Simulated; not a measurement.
# LaCu2, a composed functional: a self-consistent calculation at fixed positions

Program: an electronic-structure code (development build), plane waves with its own PAW datasets. The cell matches entry 1524225 of the Crystallography Open Database, at 1.002 times its volume per atom.

## Input

Lengths are in Å, energies in eV and positions fractional. Keys for the starting density, mixing and convergence are left out.

```yaml
crystal:
  lattice:
    - [2.173945, 3.765382, 0.0]
    - [-2.173945, 3.765382, 0.0]
    - [0.0, 0.0, 3.82154]
  atoms:
    - { symbol: La, position: [0.0, 0.0, 0.0] }
    - { symbol: Cu, position: [0.3333, 0.3334, 0.5] }
    - { symbol: Cu, position: [0.6666, 0.6667, 0.5] }
kpoints:
  mp_grid: { grid: [3, 3, 3], shift: [0, 0, 0] }
magnetization:
  spin_polarized: false
scf:
  occupations: { method: fermi_dirac }
hamiltonian:
  pseudopotentials: { kind: paw }
  xc: { exchange: pbe, correlation: pbe, exx: { coeff: 0.134 } }
basis:
  ecutwfc: 420
```

## Result

The hybrid ran on the mesh above. Its free energy and density were then corrected to a 5×5×5 mesh, by adding the change that a PBE run showed between the two meshes.

- Free energy: -19501.7996 eV per cell, -6500.5999 eV per atom (its zero depends on the PAW datasets)
- Valence electrons: 49
- k-points at the start of the run: 8
- Spin: not polarised

Electrons near each atom are the smooth valence density's integral over a sphere (radii in Å: La 1.40, Cu 1.40). The spheres may overlap, only waves up to 11 Å⁻¹ are summed, and the values aren't ionic charges.

| Atom | Electrons |
|---|---|
| La 1 | 8.26 |
| Cu 2 | 18.58 |
| Cu 3 | 18.58 |

Long-wave Fourier components of the smooth valence density, as its integral over the cell times exp(-iG·r), in electrons:

| h k l | d, Å | Re | Im |
|---|---|---|---|
| 0 0 1 | 3.821 | -26.5 | 0.00 |
| 0 1 0 | 3.765 | -10.4 | 0.01 |
| 1 0 0 | 3.765 | -10.4 | -0.01 |
| 1 1 0 | 3.765 | -10.4 | 0.00 |
| 0 1 1 | 2.682 | 17.0 | 0.00 |
| 0 1 -1 | 2.682 | 17.0 | 0.00 |
| 1 0 1 | 2.682 | 17.0 | 0.00 |
| 1 0 -1 | 2.682 | 17.0 | 0.00 |
| 1 1 1 | 2.682 | 17.0 | 0.00 |
| 1 1 -1 | 2.682 | 17.0 | 0.00 |
| 1 -1 0 | 2.174 | 26.0 | 0.02 |
| 1 2 0 | 2.174 | 26.0 | -0.01 |
| 2 1 0 | 2.174 | 26.0 | 0.01 |
| 0 0 2 | 1.911 | 23.1 | 0.00 |

This state isn't known to be the ground state.
